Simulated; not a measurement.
# O, r2SCAN: a self-consistent calculation at fixed positions

Program: an electronic-structure code (development build), plane waves with its own PAW datasets. The system is an isolated atom, molecule or cluster in a periodic box.

## Input

Lengths are in Å, energies in eV and positions fractional. Keys for the starting density, mixing and convergence are left out.

```yaml
crystal:
  lattice:
    - [11.987781, 0.0, 0.0]
    - [0.0, 11.656805, 0.0]
    - [0.0, 0.0, 11.595445]
  atoms:
    - { symbol: O, position: [0.45326, 0.839169, 0.429502] }
kpoints:
  mp_grid: { grid: [1, 1, 1], shift: [0.0, 0.0, 0.0] }
magnetization:
  spin_polarized: false
scf:
  occupations: { method: fermi_dirac }
  lower_state_search: "off"
hamiltonian:
  pseudopotentials: { kind: paw }
  xc: r2scan
basis:
  ecutwfc: 500
```

## Result

- Free energy: -560.6442 eV per cell, -560.6442 eV per atom (its zero depends on the PAW datasets)
- Energy extrapolated to zero smearing: -560.4533 eV per cell
- Valence electrons: 6
- k-points at the start of the run: 1
- Spin: not polarised

Electrons near each atom are the smooth valence density's integral over a sphere (radii in Å: O 0.95). The spheres may overlap, only waves up to 11 Å⁻¹ are summed, and the values aren't ionic charges.

| Atom | Electrons |
|---|---|
| O 1 | 5.02 |

Long-wave Fourier components of the smooth valence density, as its integral over the cell times exp(-iG·r), in electrons:

| h k l | d, Å | Re | Im |
|---|---|---|---|
| 1 0 0 | 11.988 | -5.61 | -1.70 |
| 0 1 0 | 11.657 | 3.11 | 4.95 |
| 0 0 1 | 11.595 | -5.28 | -2.51 |
| 1 1 0 | 8.357 | -1.50 | -5.51 |
| 1 -1 0 | 8.357 | -4.30 | 3.75 |
| 1 0 1 | 8.335 | 4.22 | 3.83 |
| 1 0 -1 | 8.335 | 5.64 | -0.85 |
| 0 1 1 | 8.221 | -0.67 | -5.66 |
| 0 1 -1 | 8.221 | -4.80 | -3.06 |
| 1 1 1 | 6.780 | -0.98 | 5.47 |
| 1 1 -1 | 6.780 | 3.62 | 4.22 |
| 1 -1 1 | 6.780 | 5.36 | -1.50 |
| 1 -1 -1 | 6.780 | 2.22 | -5.10 |
| 2 0 0 | 5.994 | 4.54 | 3.02 |

This state isn't known to be the ground state.
